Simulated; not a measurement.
# La6I6Ru2, r2SCAN: a self-consistent calculation at fixed positions

Program: an electronic-structure code (development build), plane waves with its own PAW datasets. The cell is strained, with displaced atoms. It was generated, and needn't be a real material.

## Input

Lengths are in Å, energies in eV and positions fractional. Keys for the starting density, mixing and convergence are left out.

```yaml
crystal:
  lattice:
    - [9.18499293, 0.00834118, 0.10090719]
    - [0.0038808, 4.29235956, -0.00081513]
    - [-0.59812287, -0.00300459, 12.59839022]
  atoms:
    - { symbol: La, position: [0.09320548, 0.23118436, 0.88577421] }
    - { symbol: La, position: [0.90196946, 0.74127538, 0.10897609] }
    - { symbol: La, position: [0.12111043, 0.25425475, 0.33523077] }
    - { symbol: La, position: [0.87748351, 0.77021587, 0.6659582] }
    - { symbol: La, position: [0.32178781, 0.7497708, 0.12978835] }
    - { symbol: La, position: [0.67563349, 0.25096323, 0.88888774] }
    - { symbol: I, position: [0.39995004, 0.77280334, 0.8623728] }
    - { symbol: I, position: [0.61384311, 0.23402999, 0.13129715] }
    - { symbol: I, position: [0.38395567, 0.73405528, 0.38597056] }
    - { symbol: I, position: [0.61451796, 0.26703555, 0.61697865] }
    - { symbol: I, position: [0.12967632, 0.24388777, 0.61618448] }
    - { symbol: I, position: [0.8621427, 0.74060997, 0.3813764] }
    - { symbol: Ru, position: [0.11996307, 0.22167175, 0.11879341] }
    - { symbol: Ru, position: [0.8873639, 0.73268901, 0.87336049] }
kpoints:
  mp_grid: { grid: [2, 4, 2], shift: [0.5, 0.0, 0.5] }
magnetization:
  spin_polarized: false
scf:
  occupations: { method: gaussian, width: 0.0806 }
  lower_state_search: "off"
hamiltonian:
  pseudopotentials: { kind: paw }
  xc: r2scan
basis:
  ecutwfc: 500
```

## Result

- Free energy: -94555.2006 eV per cell, -6753.9429 eV per atom (its zero depends on the PAW datasets)
- Energy extrapolated to zero smearing: -94555.1861 eV per cell
- Valence electrons: 200
- k-points at the start of the run: 8
- Spin: not polarised

Electrons near each atom are the smooth valence density's integral over a sphere (radii in Å: La 1.40, I 1.40, Ru 1.40). The spheres may overlap, only waves up to 11 Å⁻¹ are summed, and the values aren't ionic charges.

| Atom | Electrons |
|---|---|
| La 1 | 8.28 |
| La 2 | 8.27 |
| La 3 | 8.25 |
| La 4 | 8.30 |
| La 5 | 8.29 |
| La 6 | 8.26 |
| I 7 | 15.16 |
| I 8 | 15.19 |
| I 9 | 15.15 |
| I 10 | 15.14 |
| I 11 | 15.17 |
| I 12 | 15.15 |
| Ru 13 | 15.37 |
| Ru 14 | 15.41 |

Long-wave Fourier components of the smooth valence density, as its integral over the cell times exp(-iG·r), in electrons:

| h k l | d, Å | Re | Im |
|---|---|---|---|
| 0 0 1 | 12.604 | 15.4 | 0.46 |
| 1 0 0 | 9.179 | 16.4 | 1.23 |
| 1 0 -1 | 7.552 | 14.0 | 0.79 |
| 1 0 1 | 7.295 | -11.7 | 1.38 |
| 0 0 2 | 6.302 | -0.71 | -0.06 |
| 1 0 -2 | 5.286 | -1.85 | 1.25 |
| 1 0 2 | 5.109 | -0.45 | 0.48 |
| 2 0 0 | 4.590 | 6.32 | -0.73 |
| 2 0 -1 | 4.364 | 1.40 | -5.73 |
| 0 1 0 | 4.292 | 2.08 | 0.08 |
| 2 0 1 | 4.263 | 4.74 | 2.93 |
| 0 0 3 | 4.201 | -9.66 | -1.56 |
| 0 1 -1 | 4.064 | 1.24 | -1.24 |
| 0 1 1 | 4.063 | 8.29 | -0.80 |

This state isn't known to be the ground state.
